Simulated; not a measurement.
# C4O8Rb4, a composed functional: a self-consistent calculation at fixed positions

Program: an electronic-structure code (development build), plane waves with its own PAW datasets. The cell matches entry 4313231 of the Crystallography Open Database, at 0.977 times its volume per atom.

## Input

Lengths are in Å, energies in eV and positions fractional. Keys for the starting density, mixing and convergence are left out.

```yaml
crystal:
  lattice:
    - [11.199703, 0.0, 0.0]
    - [0.0, 6.245528, 0.0]
    - [0.0, 0.0, 3.593777]
  atoms:
    - { symbol: C, position: [0.44022, 0.0632, 0.0] }
    - { symbol: C, position: [0.55978, 0.9368, 0.0] }
    - { symbol: C, position: [0.94022, 0.4368, 0.0] }
    - { symbol: C, position: [0.05978, 0.5632, 0.0] }
    - { symbol: O, position: [0.45168, 0.2584, 0.0] }
    - { symbol: O, position: [0.54832, 0.7416, 0.0] }
    - { symbol: O, position: [0.95168, 0.2416, 0.0] }
    - { symbol: O, position: [0.04832, 0.7584, 0.0] }
    - { symbol: O, position: [0.34863, 0.97059, 0.0] }
    - { symbol: O, position: [0.65137, 0.02941, 0.0] }
    - { symbol: O, position: [0.84863, 0.52941, 0.0] }
    - { symbol: O, position: [0.15137, 0.47059, 0.0] }
    - { symbol: Rb, position: [0.3472, 0.59303, 0.5] }
    - { symbol: Rb, position: [0.6528, 0.40697, 0.5] }
    - { symbol: Rb, position: [0.8472, 0.90697, 0.5] }
    - { symbol: Rb, position: [0.1528, 0.09303, 0.5] }
kpoints:
  mp_grid: { grid: [2, 3, 5], shift: [0.5, 0.5, 0.5] }
magnetization:
  spin_polarized: false
scf:
  occupations: { method: fermi_dirac }
  lower_state_search: "off"
hamiltonian:
  pseudopotentials: { kind: paw }
  xc: { exchange: { rpbe: 0.31, b88: 0.69 }, correlation: pbe }
basis:
  ecutwfc: 420
```

## Result

- Free energy: -18674.0246 eV per cell, -1167.1265 eV per atom (its zero depends on the PAW datasets)
- Energy extrapolated to zero smearing: -18674.0246 eV per cell
- Valence electrons: 100
- k-points at the start of the run: 6
- Spin: not polarised

Electrons near each atom are the smooth valence density's integral over a sphere (radii in Å: C 1.06, O 0.95, Rb 1.40). The spheres may overlap, only waves up to 11 Å⁻¹ are summed, and the values aren't ionic charges.

| Atom | Electrons |
|---|---|
| C 1 | 6.16 |
| C 2 | 6.16 |
| C 3 | 6.16 |
| C 4 | 6.16 |
| O 5 | 6.03 |
| O 6 | 6.03 |
| O 7 | 6.03 |
| O 8 | 6.03 |
| O 9 | 6.12 |
| O 10 | 6.12 |
| O 11 | 6.12 |
| O 12 | 6.12 |
| Rb 13 | 7.49 |
| Rb 14 | 7.49 |
| Rb 15 | 7.49 |
| Rb 16 | 7.49 |

Long-wave Fourier components of the smooth valence density, as its integral over the cell times exp(-iG·r), in electrons:

| h k l | d, Å | Re | Im |
|---|---|---|---|
| 2 0 0 | 5.600 | 11.2 | 0.00 |
| 1 1 0 | 5.455 | -9.44 | 0.00 |
| 1 -1 0 | 5.455 | -9.44 | 0.00 |
| 2 1 0 | 4.169 | -0.91 | 0.00 |
| 2 -1 0 | 4.169 | 0.91 | 0.00 |
| 0 0 1 | 3.594 | 29.9 | 0.00 |
| 3 1 0 | 3.204 | 0.02 | 0.00 |
| 3 -1 0 | 3.204 | 0.02 | 0.00 |
| 0 2 0 | 3.123 | 11.7 | 0.00 |
| 2 0 1 | 3.025 | 21.2 | 0.00 |
| 2 0 -1 | 3.025 | 21.2 | 0.00 |
| 1 2 0 | 3.008 | -8.81 | 0.00 |
| 1 -2 0 | 3.008 | 8.81 | 0.00 |
| 1 1 1 | 3.001 | -24.8 | 0.00 |

This state isn't known to be the ground state.
